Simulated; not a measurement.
# TmNiSb, PBE: a self-consistent calculation at fixed positions

Program: an electronic-structure code (development build), plane waves with its own PAW datasets. The cell is a slab in vacuum. It was generated, and needn't be a real material.

## Input

Lengths are in Å, energies in eV and positions fractional. Keys for the starting density, mixing and convergence are left out.

```yaml
crystal:
  lattice:
    - [4.450772, 0.0, 0.0]
    - [2.524142, 3.934482, 0.0]
    - [0.0, 0.0, 12.413061]
  atoms:
    - { symbol: Tm, position: [0.702551, 0.684958, 0.246192] }
    - { symbol: Ni, position: [0.425528, 0.434767, 0.159886] }
    - { symbol: Sb, position: [0.999052, 0.076672, 0.068131] }
kpoints:
  mp_grid: { grid: [5, 5, 1], shift: [0.5, 0.5, 0.0] }
magnetization:
  spin_polarized: false
scf:
  occupations: { method: fermi_dirac }
  lower_state_search: "off"
hamiltonian:
  pseudopotentials: { kind: paw }
  xc: pbe
basis:
  ecutwfc: 420
```

## Result

- Free energy: -25234.8448 eV per cell, -8411.6149 eV per atom (its zero depends on the PAW datasets)
- Energy extrapolated to zero smearing: -25234.6289 eV per cell
- Valence electrons: 56
- k-points at the start of the run: 13
- Spin: not polarised

Electrons near each atom are the smooth valence density's integral over a sphere (radii in Å: Tm 1.40, Ni 1.38, Sb 1.40). The spheres may overlap, only waves up to 11 Å⁻¹ are summed, and the values aren't ionic charges.

| Atom | Electrons |
|---|---|
| Tm 1 | 20.92 |
| Ni 2 | 17.62 |
| Sb 3 | 13.03 |

Long-wave Fourier components of the smooth valence density, as its integral over the cell times exp(-iG·r), in electrons:

| h k l | d, Å | Re | Im |
|---|---|---|---|
| 0 0 1 | 12.413 | 23.3 | -43.2 |
| 0 0 2 | 6.207 | -19.3 | -26.1 |
| 0 0 3 | 4.138 | -13.7 | 5.97 |
| 1 1 0 | 3.997 | 5.77 | -4.90 |
| 0 1 0 | 3.934 | -11.6 | 5.41 |
| 1 1 1 | 3.805 | 9.56 | 2.80 |
| 1 1 -1 | 3.805 | 17.0 | 0.08 |
| 0 1 1 | 3.751 | 9.93 | 7.59 |
| 0 1 -1 | 3.751 | -8.24 | -21.9 |
| 1 0 0 | 3.746 | -8.12 | 10.1 |
| 1 0 1 | 3.586 | 12.9 | 8.90 |
| 1 0 -1 | 3.586 | -8.92 | -15.0 |
| 1 1 2 | 3.361 | 20.4 | -10.9 |
| 1 1 -2 | 3.361 | 8.41 | 17.4 |

This state isn't known to be the ground state.
